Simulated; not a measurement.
# Sb2Ho2, r2SCAN: a self-consistent calculation at fixed positions

Program: an electronic-structure code (development build), plane waves with its own PAW datasets. The cell is a known structure type with other elements put in, at an estimated volume. It was generated, and needn't be a real material.

## Input

Lengths are in Å, energies in eV and positions fractional. Keys for the starting density, mixing and convergence are left out.

```yaml
crystal:
  lattice:
    - [5.119295, 0.0, 0.0]
    - [0.0, 5.119295, 0.0]
    - [0.0, 0.0, 4.472965]
  atoms:
    - { symbol: Sb, position: [0.0, 0.0, 0.0] }
    - { symbol: Sb, position: [0.5, 0.5, 0.0] }
    - { symbol: Ho, position: [0.0, 0.5, 0.5] }
    - { symbol: Ho, position: [0.5, 0.0, 0.5] }
kpoints:
  mp_grid: { grid: [4, 4, 4], shift: [0.0, 0.0, 0.5] }
magnetization:
  spin_polarized: false
scf:
  occupations: { method: fermi_dirac }
  lower_state_search: standard
hamiltonian:
  pseudopotentials: { kind: paw }
  xc: r2scan
basis:
  ecutwfc: 500
```

## Result

- Free energy: -35657.9309 eV per cell, -8914.4827 eV per atom (its zero depends on the PAW datasets)
- Energy extrapolated to zero smearing: -35657.5370 eV per cell
- Valence electrons: 72
- k-points at the start of the run: 32 (the crystal's symmetry wasn't imposed)
- Spin: not polarised

Electrons near each atom are the smooth valence density's integral over a sphere (radii in Å: Sb 1.40, Ho 1.40). The spheres may overlap, only waves up to 11 Å⁻¹ are summed, and the values aren't ionic charges.

| Atom | Electrons |
|---|---|
| Sb 1 | 13.11 |
| Sb 2 | 13.11 |
| Ho 3 | 18.85 |
| Ho 4 | 18.85 |

Long-wave Fourier components of the smooth valence density, as the integral over the cell of the density times exp(-iG·r), in electrons:

| h k l | d, Å | Re | Im |
|---|---|---|---|
| 0 0 1 | 4.473 | -10.2 | 0.00 |
| 1 1 0 | 3.620 | -9.74 | 0.00 |
| 1 -1 0 | 3.620 | -9.74 | 0.00 |
| 1 1 1 | 2.814 | 42.7 | 0.00 |
| 1 1 -1 | 2.814 | 42.7 | 0.00 |
| 1 -1 1 | 2.814 | 42.7 | 0.00 |
| 1 -1 -1 | 2.814 | 42.7 | 0.00 |
| 0 2 0 | 2.560 | 39.6 | 0.00 |
| 2 0 0 | 2.560 | 39.6 | 0.00 |
| 0 0 2 | 2.236 | 34.4 | 0.00 |
| 0 2 1 | 2.222 | -8.32 | 0.00 |
| 0 2 -1 | 2.222 | -8.32 | 0.00 |
| 2 0 1 | 2.222 | -8.33 | 0.00 |
| 2 0 -1 | 2.222 | -8.31 | 0.00 |

This state isn't known to be the ground state. Spin polarisation was switched off, and a magnetic state may lie much lower.
